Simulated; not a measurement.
# RbF4, a composed functional: a self-consistent calculation at fixed positions

Program: an electronic-structure code (development build), plane waves with its own PAW datasets. The system is an isolated atom, molecule or cluster in a periodic box.

## Input

Lengths are in Å, energies in eV and positions fractional. Keys for the starting density, mixing and convergence are left out.

```yaml
crystal:
  lattice:
    - [15.254755, 0.0, 0.0]
    - [0.0, 15.708497, 0.0]
    - [0.0, 0.0, 16.011799]
  atoms:
    - { symbol: Rb, position: [0.50126603, 0.497222884, 0.497763914] }
    - { symbol: F, position: [0.389890691, 0.62137135, 0.528152445] }
    - { symbol: F, position: [0.59103195, 0.54188099, 0.628543495] }
    - { symbol: F, position: [0.610109309, 0.37862865, 0.471747478] }
    - { symbol: F, position: [0.413205329, 0.454607733, 0.371456505] }
kpoints:
  mp_grid: { grid: [1, 1, 1], shift: [0.0, 0.0, 0.0] }
magnetization:
  spin_polarized: false
scf:
  occupations: { method: fermi_dirac, width: 0.0849 }
  lower_state_search: "off"
hamiltonian:
  pseudopotentials: { kind: paw }
  xc: { exchange: { b88: 0.24, rpw86: 0.76 }, correlation: pbe }
basis:
  ecutwfc: 420
```

## Result

- Free energy: -6544.6790 eV per cell, -1308.9358 eV per atom (its zero depends on the PAW datasets)
- Energy extrapolated to zero smearing: -6544.3509 eV per cell
- Valence electrons: 37
- k-points at the start of the run: 1
- Spin: not polarised

Electrons near each atom are the smooth valence density's integral over a sphere (radii in Å: Rb 1.40, F 0.96). The spheres may overlap, only waves up to 11 Å⁻¹ are summed, and the values aren't ionic charges.

| Atom | Electrons |
|---|---|
| Rb 1 | 7.45 |
| F 2 | 6.37 |
| F 3 | 6.37 |
| F 4 | 6.38 |
| F 5 | 6.38 |

Long-wave Fourier components of the smooth valence density, as its integral over the cell times exp(-iG·r), in electrons:

| h k l | d, Å | Re | Im |
|---|---|---|---|
| 0 0 1 | 16.012 | -31.9 | -0.12 |
| 0 1 0 | 15.709 | -32.0 | -0.30 |
| 1 0 0 | 15.255 | -31.0 | 0.23 |
| 0 1 1 | 11.213 | 22.7 | 0.33 |
| 0 1 -1 | 11.213 | 31.7 | 0.16 |
| 1 0 1 | 11.045 | 22.9 | 0.02 |
| 1 0 -1 | 11.045 | 30.5 | -0.36 |
| 1 1 0 | 10.944 | 31.3 | 0.06 |
| 1 -1 0 | 10.944 | 22.9 | -0.53 |
| 1 1 1 | 9.035 | -20.1 | -0.19 |
| 1 1 -1 | 9.035 | -35.3 | 0.07 |
| 1 -1 1 | 9.035 | -18.0 | 0.24 |
| 1 -1 -1 | 9.035 | -18.8 | 0.60 |
| 0 0 2 | 8.006 | 19.7 | 0.23 |

This state isn't known to be the ground state.
